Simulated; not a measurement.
# K4F3O3, revPBE: a self-consistent calculation at fixed positions

Program: an electronic-structure code (development build), plane waves with its own PAW datasets. The cell is a known structure type with other elements put in, then strained and with its atoms displaced. It was generated, and needn't be a real material.

## Input

Lengths are in Å, energies in eV and positions fractional. Keys for the starting density, mixing and convergence are left out.

```yaml
crystal:
  lattice:
    - [0.019373, -3.781275, 5.412408]
    - [3.15465, -1.916985, -5.327808]
    - [6.82118, -0.001158, 0.023656]
  atoms:
    - { symbol: K, position: [0.246524, 0.452412, 0.291131] }
    - { symbol: F, position: [0.803703, 0.985454, 0.685577] }
    - { symbol: F, position: [0.374543, 0.219578, 0.645522] }
    - { symbol: F, position: [0.134278, 0.537822, 0.686743] }
    - { symbol: O, position: [0.300486, 0.177148, 0.120388] }
    - { symbol: O, position: [0.66221, 0.888404, 0.169793] }
    - { symbol: O, position: [0.896197, 0.574044, 0.155007] }
    - { symbol: K, position: [0.033252, 0.032972, 0.956825] }
    - { symbol: K, position: [0.709379, 0.406438, 0.85803] }
    - { symbol: K, position: [0.571868, 0.054033, 0.438731] }
kpoints:
  mp_grid: { grid: [4, 4, 3], shift: [0.0, 0.5, 0.5] }
magnetization:
  spin_polarized: false
scf:
  occupations: { method: methfessel_paxton, width: 0.1627 }
  lower_state_search: "off"
hamiltonian:
  pseudopotentials: { kind: paw }
  xc: revpbe
basis:
  ecutwfc: 420
```

## Result

- Free energy: -10290.6001 eV per cell, -1029.0600 eV per atom (its zero depends on the PAW datasets)
- Energy extrapolated to zero smearing: -10290.5680 eV per cell
- Valence electrons: 75
- k-points at the start of the run: 24
- Spin: not polarised

Electrons near each atom are the smooth valence density's integral over a sphere (radii in Å: K 1.40, F 0.96, O 0.95). The spheres may overlap, only waves up to 11 Å⁻¹ are summed, and the values aren't ionic charges.

| Atom | Electrons |
|---|---|
| K 1 | 7.87 |
| F 2 | 6.61 |
| F 3 | 6.60 |
| F 4 | 6.58 |
| O 5 | 5.31 |
| O 6 | 5.28 |
| O 7 | 5.29 |
| K 8 | 8.15 |
| K 9 | 7.88 |
| K 10 | 7.92 |

Long-wave Fourier components of the smooth valence density, as its integral over the cell times exp(-iG·r), in electrons:

| h k l | d, Å | Re | Im |
|---|---|---|---|
| 0 0 1 | 5.636 | 3.56 | 2.19 |
| 1 0 0 | 5.388 | 0.63 | 0.80 |
| 1 -1 0 | 5.363 | 3.09 | 1.84 |
| 0 1 1 | 5.347 | 4.20 | 2.65 |
| 1 0 1 | 4.755 | 6.59 | 9.43 |
| 1 -1 -1 | 4.726 | 6.54 | -9.69 |
| 0 1 0 | 4.629 | 3.96 | -12.6 |
| 0 1 2 | 3.405 | 15.5 | -5.96 |
| 1 0 -1 | 3.378 | 12.4 | -0.49 |
| 1 -1 1 | 3.376 | 13.3 | -8.37 |
| 2 -1 0 | 3.301 | 2.75 | -3.57 |
| 1 1 1 | 3.260 | 4.34 | -2.35 |
| 1 -2 -1 | 3.240 | 16.5 | -7.40 |
| 1 0 2 | 2.924 | -6.54 | -0.76 |

This state isn't known to be the ground state.
